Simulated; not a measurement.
# Rb, PBE: a self-consistent calculation at fixed positions

Program: an electronic-structure code (development build), plane waves with its own PAW datasets. The system is an isolated atom, molecule or cluster in a periodic box.

## Input

Lengths are in Å, energies in eV and positions fractional. Keys for the starting density, mixing and convergence are left out.

```yaml
crystal:
  lattice:
    - [8.969983, 0.0, 0.0]
    - [0.0, 8.548915, 0.0]
    - [0.0, 0.0, 9.378034]
  atoms:
    - { symbol: Rb, position: [0.277441, 0.166651, 0.012251] }
kpoints:
  mp_grid: { grid: [1, 1, 1], shift: [0.0, 0.0, 0.0] }
magnetization:
  spin_polarized: false
scf:
  occupations: { method: fermi_dirac }
  lower_state_search: "off"
hamiltonian:
  pseudopotentials: { kind: paw }
  xc: pbe
basis:
  ecutwfc: 420
```

## Result

- Free energy: -3266.8122 eV per cell, -3266.8122 eV per atom (its zero depends on the PAW datasets)
- Energy extrapolated to zero smearing: -3266.7429 eV per cell
- Valence electrons: 9
- k-points at the start of the run: 1
- Spin: not polarised

Electrons near each atom are the smooth valence density's integral over a sphere (radii in Å: Rb 1.40). The spheres may overlap, only waves up to 11 Å⁻¹ are summed, and the values aren't ionic charges.

| Atom | Electrons |
|---|---|
| Rb 1 | 7.42 |

Long-wave Fourier components of the smooth valence density, as its integral over the cell times exp(-iG·r), in electrons:

| h k l | d, Å | Re | Im |
|---|---|---|---|
| 0 0 1 | 9.378 | 7.91 | -0.61 |
| 1 0 0 | 8.970 | -1.35 | -7.73 |
| 0 1 0 | 8.549 | 3.86 | -6.69 |
| 1 0 1 | 6.482 | -1.76 | -6.92 |
| 1 0 -1 | 6.482 | -0.68 | -7.11 |
| 0 1 1 | 6.318 | 3.05 | -6.37 |
| 0 1 -1 | 6.318 | 3.99 | -5.83 |
| 1 1 0 | 6.189 | -6.57 | -2.41 |
| 1 -1 0 | 6.189 | 5.37 | -4.49 |
| 1 1 1 | 5.165 | -6.24 | -1.75 |
| 1 1 -1 | 5.165 | -5.90 | -2.69 |
| 1 -1 1 | 5.165 | 4.64 | -4.53 |
| 1 -1 -1 | 5.165 | 5.28 | -3.76 |
| 0 0 2 | 4.689 | 6.12 | -0.95 |

This state isn't known to be the ground state.
